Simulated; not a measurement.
# Te6Nb3, PBE: a self-consistent calculation at fixed positions

Program: an electronic-structure code (development build), plane waves with its own PAW datasets. The cell is a known structure type with other elements put in, then strained and with its atoms displaced. It was generated, and needn't be a real material.

## Input

Lengths are in Å, energies in eV and positions fractional. Keys for the starting density, mixing and convergence are left out.

```yaml
crystal:
  lattice:
    - [-0.055994, 3.64407, -0.015166]
    - [3.193812, -1.897729, 6.820166]
    - [6.505682, -0.072382, -6.747713]
  atoms:
    - { symbol: Te, position: [0.029808, 0.015165, 0.677927] }
    - { symbol: Te, position: [0.989945, 0.997702, 0.301076] }
    - { symbol: Nb, position: [0.607348, 0.297307, 0.297054] }
    - { symbol: Nb, position: [0.371213, 0.739282, 0.723314] }
    - { symbol: Te, position: [0.302181, 0.569358, 0.368016] }
    - { symbol: Te, position: [0.733604, 0.4108, 0.617392] }
    - { symbol: Nb, position: [0.976953, 0.004933, 0.989871] }
    - { symbol: Te, position: [0.627263, 0.28018, 0.0232] }
    - { symbol: Te, position: [0.398865, 0.700948, 0.986057] }
kpoints:
  mp_grid: { grid: [5, 3, 2], shift: [0.0, 0.5, 0.5] }
magnetization:
  spin_polarized: false
scf:
  occupations: { method: fermi_dirac }
  lower_state_search: "off"
hamiltonian:
  pseudopotentials: { kind: paw }
  xc: pbe
basis:
  ecutwfc: 420
```

## Result

- Free energy: -55539.2994 eV per cell, -6171.0333 eV per atom (its zero depends on the PAW datasets)
- Energy extrapolated to zero smearing: -55539.2313 eV per cell
- Valence electrons: 135
- k-points at the start of the run: 15
- Spin: not polarised

Electrons near each atom are the smooth valence density's integral over a sphere (radii in Å: Te 1.40, Nb 1.40). The spheres may overlap, only waves up to 11 Å⁻¹ are summed, and the values aren't ionic charges.

| Atom | Electrons |
|---|---|
| Te 1 | 14.09 |
| Te 2 | 14.10 |
| Nb 3 | 11.53 |
| Nb 4 | 11.27 |
| Te 5 | 14.25 |
| Te 6 | 14.11 |
| Nb 7 | 11.37 |
| Te 8 | 14.36 |
| Te 9 | 14.21 |

Long-wave Fourier components of the smooth valence density, as its integral over the cell times exp(-iG·r), in electrons:

| h k l | d, Å | Re | Im |
|---|---|---|---|
| 0 0 1 | 8.742 | 3.69 | -1.44 |
| 0 1 0 | 7.005 | 3.69 | -3.02 |
| 0 1 -1 | 6.791 | 25.9 | -1.13 |
| 0 1 1 | 4.701 | -0.97 | 5.62 |
| 0 1 -2 | 4.510 | -0.93 | 0.92 |
| 0 0 2 | 4.371 | -0.91 | -0.25 |
| 0 2 -1 | 3.752 | -20.2 | -1.84 |
| 1 -1 0 | 3.550 | 5.43 | 1.77 |
| 0 2 0 | 3.503 | 7.43 | 0.47 |
| 1 0 0 | 3.502 | -3.27 | 0.92 |
| 0 2 -2 | 3.396 | -27.3 | -4.28 |
| 1 0 -1 | 3.386 | -9.67 | -0.93 |
| 1 -1 1 | 3.369 | -3.04 | -0.09 |
| 0 1 2 | 3.223 | -17.9 | -4.26 |

This state isn't known to be the ground state.
